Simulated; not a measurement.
# NdCo3B2, revPBE: a self-consistent calculation at fixed positions

Program: an electronic-structure code (development build), plane waves with its own PAW datasets. The cell is a crystal's, with a point defect. It was generated, and needn't be a real material.

## Input

Lengths are in Å, energies in eV and positions fractional. Keys for the starting density, mixing and convergence are left out.

```yaml
crystal:
  lattice:
    - [2.623826, 4.626276, -0.024769]
    - [-2.561497, 4.59029, -0.013518]
    - [-0.007041, -0.013832, 3.282826]
  atoms:
    - { symbol: Nd, position: [0.983352, 0.983869, 0.981205] }
    - { symbol: Co, position: [0.494599, 0.504157, 0.509107] }
    - { symbol: Co, position: [0.463487, 0.044709, 0.550075] }
    - { symbol: Co, position: [0.991629, 0.496801, 0.46658] }
    - { symbol: B, position: [0.317707, 0.336275, 0.973704] }
    - { symbol: B, position: [0.640277, 0.68647, 0.982697] }
kpoints:
  mp_grid: { grid: [4, 4, 6], shift: [0.0, 0.5, 0.5] }
magnetization:
  spin_polarized: false
scf:
  occupations: { method: fermi_dirac }
  lower_state_search: "off"
hamiltonian:
  pseudopotentials: { kind: paw }
  xc: revpbe
basis:
  ecutwfc: 420
```

## Result

- Free energy: -23040.4333 eV per cell, -3840.0722 eV per atom (its zero depends on the PAW datasets)
- Energy extrapolated to zero smearing: -23040.1371 eV per cell
- Valence electrons: 71
- k-points at the start of the run: 48
- Spin: not polarised

Electrons near each atom are the smooth valence density's integral over a sphere (radii in Å: Nd 1.40, Co 1.39, B 1.15). The spheres may overlap, only waves up to 11 Å⁻¹ are summed, and the values aren't ionic charges.

| Atom | Electrons |
|---|---|
| Nd 1 | 11.60 |
| Co 2 | 16.81 |
| Co 3 | 17.03 |
| Co 4 | 16.82 |
| B 5 | 2.85 |
| B 6 | 2.64 |

Long-wave Fourier components of the smooth valence density, as its integral over the cell times exp(-iG·r), in electrons:

| h k l | d, Å | Re | Im |
|---|---|---|---|
| 1 1 0 | 4.608 | -7.40 | 1.69 |
| 1 0 0 | 4.545 | -6.98 | -2.37 |
| 0 1 0 | 4.493 | -7.62 | -2.90 |
| 0 0 1 | 3.283 | -28.2 | 3.44 |
| 1 1 -1 | 2.684 | 15.8 | 1.30 |
| 1 0 -1 | 2.671 | 14.5 | 9.05 |
| 1 1 1 | 2.663 | 14.6 | 1.16 |
| 2 1 0 | 2.659 | -4.64 | 2.22 |
| 1 0 1 | 2.651 | 16.4 | -3.50 |
| 0 1 -1 | 2.651 | 16.0 | -2.17 |
| 0 1 1 | 2.650 | 17.9 | 9.47 |
| 1 2 0 | 2.627 | -3.98 | 6.77 |
| 1 -1 0 | 2.592 | -2.97 | -4.95 |
| 2 2 0 | 2.304 | 35.1 | 2.15 |

This state isn't known to be the ground state.
